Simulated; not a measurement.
# SnMnF6, r2SCAN: a self-consistent calculation at fixed positions

Program: an electronic-structure code (development build), plane waves with its own PAW datasets. The cell is disordered. It was generated, and needn't be a real material.

## Input

Lengths are in Å, energies in eV and positions fractional. Keys for the starting density, mixing and convergence are left out.

```yaml
crystal:
  lattice:
    - [5.578361, -0.240181, -0.659076]
    - [0.093357, 4.337045, -1.005309]
    - [-1.001713, 2.920016, 4.73862]
  atoms:
    - { symbol: Sn, position: [0.848351, 0.854723, 0.838025] }
    - { symbol: Mn, position: [0.185198, 0.894478, 0.429486] }
    - { symbol: F, position: [0.404692, 0.850474, 0.941279] }
    - { symbol: F, position: [0.894011, 0.389863, 0.445042] }
    - { symbol: F, position: [0.584009, 0.442042, 0.616268] }
    - { symbol: F, position: [0.363145, 0.327101, 0.908259] }
    - { symbol: F, position: [0.748317, 0.266775, 0.104646] }
    - { symbol: F, position: [0.278404, 0.487332, 0.185996] }
kpoints:
  mp_grid: { grid: [4, 4, 4], shift: [0.0, 0.5, 0.5] }
magnetization:
  spin_polarized: false
scf:
  occupations: { method: fermi_dirac }
  lower_state_search: "off"
hamiltonian:
  pseudopotentials: { kind: paw }
  xc: r2scan
basis:
  ecutwfc: 500
```

## Result

- Free energy: -14785.0382 eV per cell, -1848.1298 eV per atom (its zero depends on the PAW datasets)
- Energy extrapolated to zero smearing: -14784.8461 eV per cell
- Valence electrons: 71
- k-points at the start of the run: 32
- Spin: not polarised

Electrons near each atom are the smooth valence density's integral over a sphere (radii in Å: Sn 1.40, Mn 1.40, F 0.96). The spheres may overlap, only waves up to 11 Å⁻¹ are summed, and the values aren't ionic charges.

| Atom | Electrons |
|---|---|
| Sn 1 | 11.65 |
| Mn 2 | 13.31 |
| F 3 | 6.51 |
| F 4 | 6.54 |
| F 5 | 6.56 |
| F 6 | 6.43 |
| F 7 | 6.53 |
| F 8 | 6.53 |

Long-wave Fourier components of the smooth valence density, as its integral over the cell times exp(-iG·r), in electrons:

| h k l | d, Å | Re | Im |
|---|---|---|---|
| 1 0 0 | 5.339 | 0.10 | -3.80 |
| 0 0 1 | 5.106 | 2.48 | 1.89 |
| 1 0 -1 | 4.452 | 0.02 | 8.97 |
| 0 1 0 | 4.209 | -1.37 | 1.79 |
| 0 1 1 | 3.940 | -4.59 | 2.60 |
| 1 1 0 | 3.493 | 15.7 | 1.40 |
| 1 -1 -1 | 3.408 | 2.38 | -0.99 |
| 1 0 1 | 3.221 | -18.5 | -2.21 |
| 1 -1 0 | 3.146 | -0.35 | -8.61 |
| 1 1 1 | 2.976 | -15.5 | 8.20 |
| 0 1 -1 | 2.827 | 6.37 | -5.67 |
| 1 1 -1 | 2.798 | -3.66 | 20.8 |
| 2 0 -1 | 2.745 | 4.06 | 8.13 |
| 2 0 0 | 2.670 | -13.9 | 11.7 |

This state isn't known to be the ground state.
